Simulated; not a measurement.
# GeBaP2O8, a composed functional: a self-consistent calculation at fixed positions

Program: an electronic-structure code (development build), plane waves with its own PAW datasets. The cell is a slab in vacuum. It was generated, and needn't be a real material.

## Input

Lengths are in Å, energies in eV and positions fractional. Keys for the starting density, mixing and convergence are left out.

```yaml
crystal:
  lattice:
    - [4.722592, 0.0, 0.0]
    - [2.045543, 4.209211, 0.0]
    - [0.0, 0.0, 18.824757]
  atoms:
    - { symbol: Ge, position: [0.022313, 0.009158, 0.116377] }
    - { symbol: Ba, position: [0.059018, 0.015367, 0.319987] }
    - { symbol: P, position: [0.373894, 0.378645, 0.037365] }
    - { symbol: P, position: [0.666159, 0.641267, 0.195425] }
    - { symbol: O, position: [0.245646, 0.234072, 0.098875] }
    - { symbol: O, position: [0.783636, 0.781311, 0.137823] }
    - { symbol: O, position: [0.372109, 0.35161, 0.368145] }
    - { symbol: O, position: [0.722567, 0.714182, 0.274189] }
    - { symbol: O, position: [0.737113, 0.222169, 0.046605] }
    - { symbol: O, position: [0.802251, 0.28132, 0.188668] }
    - { symbol: O, position: [0.297285, 0.789485, 0.18896] }
    - { symbol: O, position: [0.229972, 0.734627, 0.04823] }
kpoints:
  mp_grid: { grid: [4, 4, 1], shift: [0.5, 0.0, 0.0] }
magnetization:
  spin_polarized: false
scf:
  occupations: { method: fermi_dirac, width: 0.0272 }
  lower_state_search: "off"
hamiltonian:
  pseudopotentials: { kind: paw }
  xc:
    exchange: { pbe: { weight: 1.0, kappa: 0.773, mu: 0.112 } }
    correlation: pbe
basis:
  ecutwfc: 420
```

## Result

- Free energy: -16020.1606 eV per cell, -1335.0134 eV per atom (its zero depends on the PAW datasets)
- Energy extrapolated to zero smearing: -16020.1327 eV per cell
- Valence electrons: 82
- k-points at the start of the run: 8
- Spin: not polarised

Electrons near each atom are the smooth valence density's integral over a sphere (radii in Å: Ge 1.40, Ba 1.40, P 1.39, O 0.95). The spheres may overlap, only waves up to 11 Å⁻¹ are summed, and the values aren't ionic charges.

| Atom | Electrons |
|---|---|
| Ge 1 | 15.04 |
| Ba 2 | 7.32 |
| P 3 | 8.04 |
| P 4 | 9.80 |
| O 5 | 5.87 |
| O 6 | 5.97 |
| O 7 | 5.31 |
| O 8 | 5.80 |
| O 9 | 5.90 |
| O 10 | 5.97 |
| O 11 | 5.92 |
| O 12 | 5.97 |

Long-wave Fourier components of the smooth valence density, as its integral over the cell times exp(-iG·r), in electrons:

| h k l | d, Å | Re | Im |
|---|---|---|---|
| 0 0 1 | 18.825 | 32.1 | -56.5 |
| 0 0 2 | 9.412 | -7.52 | -29.5 |
| 0 0 3 | 6.275 | -2.99 | -19.6 |
| 0 0 4 | 4.706 | -15.8 | -12.8 |
| 1 0 0 | 4.248 | 9.87 | -1.86 |
| 0 1 0 | 4.209 | 10.7 | -0.11 |
| 1 0 1 | 4.143 | 9.46 | -8.11 |
| 1 0 -1 | 4.143 | 5.48 | 7.20 |
| 0 1 1 | 4.108 | 10.8 | -8.19 |
| 0 1 -1 | 4.108 | 3.94 | 7.97 |
| 1 1 0 | 3.985 | 17.5 | -2.54 |
| 1 1 1 | 3.898 | 6.30 | -10.4 |
| 1 1 -1 | 3.898 | 18.6 | 8.41 |
| 1 0 2 | 3.872 | 1.30 | -19.5 |

This state isn't known to be the ground state.
